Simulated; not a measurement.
# SmGa5Ru, a composed functional: a self-consistent calculation at fixed positions

Program: an electronic-structure code (development build), plane waves with its own PAW datasets. The cell is a known structure type with other elements put in, then strained and with its atoms displaced. It was generated, and needn't be a real material.

## Input

Lengths are in Å, energies in eV and positions fractional. Keys for the starting density, mixing and convergence are left out.

```yaml
crystal:
  lattice:
    - [4.303888, -0.000926, 0.000441]
    - [-0.000926, 4.303436, -0.000911]
    - [0.000689, -0.001424, 6.721111]
  atoms:
    - { symbol: Sm, position: [0.003125, 0.993096, 0.000202] }
    - { symbol: Ga, position: [0.014646, 0.509725, 0.310653] }
    - { symbol: Ga, position: [0.494849, 0.000925, 0.309382] }
    - { symbol: Ga, position: [0.992634, 0.493757, 0.687812] }
    - { symbol: Ga, position: [0.515873, 0.005969, 0.694455] }
    - { symbol: Ga, position: [0.49611, 0.496078, 0.004586] }
    - { symbol: Ru, position: [0.996564, 0.003028, 0.490346] }
kpoints:
  mp_grid: { grid: [4, 4, 3], shift: [0.5, 0.5, 0.0] }
magnetization:
  spin_polarized: false
scf:
  occupations: { method: fermi_dirac }
  lower_state_search: "off"
hamiltonian:
  pseudopotentials: { kind: paw }
  xc: { exchange: { b88: 0.73, rpbe: 0.27 }, correlation: pbe }
basis:
  ecutwfc: 420
```

## Result

- Free energy: -33117.2235 eV per cell, -4731.0319 eV per atom (its zero depends on the PAW datasets)
- Energy extrapolated to zero smearing: -33116.8921 eV per cell
- Valence electrons: 97
- k-points at the start of the run: 24
- Spin: not polarised

Electrons near each atom are the smooth valence density's integral over a sphere (radii in Å: Sm 1.40, Ga 1.40, Ru 1.40). The spheres may overlap, only waves up to 11 Å⁻¹ are summed, and the values aren't ionic charges.

| Atom | Electrons |
|---|---|
| Sm 1 | 13.85 |
| Ga 2 | 12.25 |
| Ga 3 | 12.22 |
| Ga 4 | 12.18 |
| Ga 5 | 12.16 |
| Ga 6 | 11.99 |
| Ru 7 | 15.55 |

Long-wave Fourier components of the smooth valence density, as its integral over the cell times exp(-iG·r), in electrons:

| h k l | d, Å | Re | Im |
|---|---|---|---|
| 0 0 1 | 6.721 | -5.96 | -1.18 |
| 1 0 0 | 4.304 | 13.4 | 0.01 |
| 0 1 0 | 4.303 | 13.4 | -0.22 |
| 0 1 -1 | 3.625 | -11.8 | 0.80 |
| 1 0 1 | 3.625 | -14.0 | -1.22 |
| 1 0 -1 | 3.624 | -9.02 | -0.28 |
| 0 1 1 | 3.623 | -9.40 | 0.18 |
| 0 0 2 | 3.361 | 1.67 | 0.95 |
| 1 -1 0 | 3.044 | -8.95 | 0.29 |
| 1 1 0 | 3.042 | -8.73 | 2.31 |
| 1 -1 1 | 2.773 | 19.8 | -1.86 |
| 1 -1 -1 | 2.772 | 20.8 | -0.17 |
| 1 1 -1 | 2.772 | 19.6 | 0.90 |
| 1 1 1 | 2.772 | 20.8 | -0.78 |

This state isn't known to be the ground state.
